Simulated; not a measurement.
# K, r2SCAN: a self-consistent calculation at fixed positions

Program: an electronic-structure code (development build), plane waves with its own PAW datasets. The cell is a known structure type with other elements put in, at an estimated volume. It was generated, and needn't be a real material.

## Input

Lengths are in Å, energies in eV and positions fractional. Keys for the starting density, mixing and convergence are left out.

```yaml
crystal:
  lattice:
    - [-2.891971, 2.891971, 2.891971]
    - [2.891971, -2.891971, 2.891971]
    - [2.891971, 2.891971, -2.891971]
  atoms:
    - { symbol: K, position: [0.0, 0.0, 0.0] }
kpoints:
  mp_grid: { grid: [5, 5, 5], shift: [0.0, 0.0, 0.0] }
magnetization:
  spin_polarized: false
scf:
  occupations: { method: gaussian, width: 0.127 }
  lower_state_search: "off"
hamiltonian:
  pseudopotentials: { kind: paw }
  xc: r2scan
basis:
  ecutwfc: 500
```

## Result

- Free energy: -1542.4444 eV per cell, -1542.4444 eV per atom (its zero depends on the PAW datasets)
- Energy extrapolated to zero smearing: -1542.4383 eV per cell
- Valence electrons: 9
- k-points at the start of the run: 10
- Spin: not polarised

Electrons near each atom are the smooth valence density's integral over a sphere (radii in Å: K 1.40). The spheres may overlap, only waves up to 11 Å⁻¹ are summed, and the values aren't ionic charges.

| Atom | Electrons |
|---|---|
| K 1 | 7.78 |

Long-wave Fourier components of the smooth valence density, as its integral over the cell times exp(-iG·r), in electrons:

| h k l | d, Å | Re | Im |
|---|---|---|---|
| 0 0 1 | 4.090 | 6.21 | 0.00 |
| 0 1 0 | 4.090 | 6.21 | 0.00 |
| 0 1 -1 | 4.090 | 6.21 | 0.00 |
| 1 0 0 | 4.090 | 6.21 | 0.00 |
| 1 0 -1 | 4.090 | 6.21 | 0.00 |
| 1 -1 0 | 4.090 | 6.21 | 0.00 |
| 1 1 -1 | 2.892 | 4.91 | 0.00 |
| 1 -1 1 | 2.892 | 4.91 | 0.00 |
| 1 -1 -1 | 2.892 | 4.91 | 0.00 |
| 0 1 1 | 2.361 | 3.89 | 0.00 |
| 0 1 -2 | 2.361 | 3.89 | 0.00 |
| 0 2 -1 | 2.361 | 3.89 | 0.00 |
| 1 0 1 | 2.361 | 3.89 | 0.00 |
| 1 1 0 | 2.361 | 3.89 | 0.00 |

This state isn't known to be the ground state.
